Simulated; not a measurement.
# Ir12Sc4B4, PBE: a self-consistent calculation at fixed positions

Program: an electronic-structure code (development build), plane waves with its own PAW datasets. The cell is disordered. It was generated, and needn't be a real material.

## Input

Lengths are in Å, energies in eV and positions fractional. Keys for the starting density, mixing and convergence are left out.

```yaml
crystal:
  lattice:
    - [5.515002, -0.552676, 0.337163]
    - [-0.36811, 7.097308, -0.942373]
    - [0.175554, -0.244288, 6.656724]
  atoms:
    - { symbol: Ir, position: [0.01762, 0.739114, 0.259719] }
    - { symbol: Ir, position: [0.742739, 0.942511, 0.446937] }
    - { symbol: Ir, position: [0.507263, 0.642072, 0.408749] }
    - { symbol: Ir, position: [0.524517, 0.205795, 0.623876] }
    - { symbol: Ir, position: [0.698599, 0.330661, 0.942458] }
    - { symbol: Ir, position: [0.97358, 0.638053, 0.834064] }
    - { symbol: Ir, position: [0.187928, 0.064333, 0.308631] }
    - { symbol: Ir, position: [0.102288, 0.460027, 0.037002] }
    - { symbol: Ir, position: [0.152622, 0.469787, 0.499279] }
    - { symbol: Ir, position: [0.80502, 0.895051, 0.784295] }
    - { symbol: Ir, position: [0.371326, 0.341575, 0.192276] }
    - { symbol: Ir, position: [0.957721, 0.135171, 0.053327] }
    - { symbol: Sc, position: [0.005625, 0.198301, 0.675457] }
    - { symbol: Sc, position: [0.777903, 0.384214, 0.320637] }
    - { symbol: Sc, position: [0.518909, 0.562531, 0.767381] }
    - { symbol: Sc, position: [0.239207, 0.884668, 0.593743] }
    - { symbol: B, position: [0.126877, 0.893526, 0.016813] }
    - { symbol: B, position: [0.495528, 0.841159, 0.221774] }
    - { symbol: B, position: [0.686397, 0.647791, 0.128591] }
    - { symbol: B, position: [0.30869, 0.071142, 0.893602] }
kpoints:
  mp_grid: { grid: [4, 3, 3], shift: [0.5, 0.5, 0.0] }
magnetization:
  spin_polarized: false
scf:
  occupations: { method: fermi_dirac }
  lower_state_search: "off"
hamiltonian:
  pseudopotentials: { kind: paw }
  xc: pbe
basis:
  ecutwfc: 420
```

## Result

- Free energy: -152373.7449 eV per cell, -7618.6872 eV per atom (its zero depends on the PAW datasets)
- Energy extrapolated to zero smearing: -152373.5382 eV per cell
- Valence electrons: 260
- k-points at the start of the run: 18
- Spin: not polarised

Electrons near each atom are the smooth valence density's integral over a sphere (radii in Å: Ir 1.40, Sc 1.40, B 1.15). The spheres may overlap, only waves up to 11 Å⁻¹ are summed, and the values aren't ionic charges.

| Atom | Electrons |
|---|---|
| Ir 1 | 16.90 |
| Ir 2 | 16.88 |
| Ir 3 | 17.19 |
| Ir 4 | 16.42 |
| Ir 5 | 16.97 |
| Ir 6 | 16.92 |
| Ir 7 | 16.86 |
| Ir 8 | 17.29 |
| Ir 9 | 16.74 |
| Ir 10 | 16.68 |
| Ir 11 | 17.18 |
| Ir 12 | 17.07 |
| Sc 13 | 10.61 |
| Sc 14 | 10.60 |
| Sc 15 | 10.16 |
| Sc 16 | 10.44 |
| B 17 | 3.49 |
| B 18 | 2.96 |
| B 19 | 3.24 |
| B 20 | 2.91 |

Long-wave Fourier components of the smooth valence density, as its integral over the cell times exp(-iG·r), in electrons:

| h k l | d, Å | Re | Im |
|---|---|---|---|
| 0 1 0 | 6.991 | -12.9 | -12.3 |
| 0 0 1 | 6.554 | -8.70 | -9.31 |
| 1 0 0 | 5.472 | 28.4 | 3.72 |
| 0 1 -1 | 5.208 | -13.3 | -23.1 |
| 1 -1 0 | 4.648 | 15.7 | 1.19 |
| 0 1 1 | 4.445 | -18.5 | -12.4 |
| 1 0 1 | 4.343 | 3.57 | 7.15 |
| 1 -1 1 | 4.115 | -5.27 | -23.7 |
| 1 0 -1 | 4.071 | 49.0 | 13.2 |
| 1 1 0 | 4.035 | 4.58 | 21.5 |
| 1 -1 -1 | 3.534 | -2.69 | 1.25 |
| 1 1 -1 | 3.503 | 15.2 | -0.66 |
| 0 2 0 | 3.496 | 3.82 | 4.06 |
| 1 1 1 | 3.372 | -5.44 | -1.72 |

This state isn't known to be the ground state.
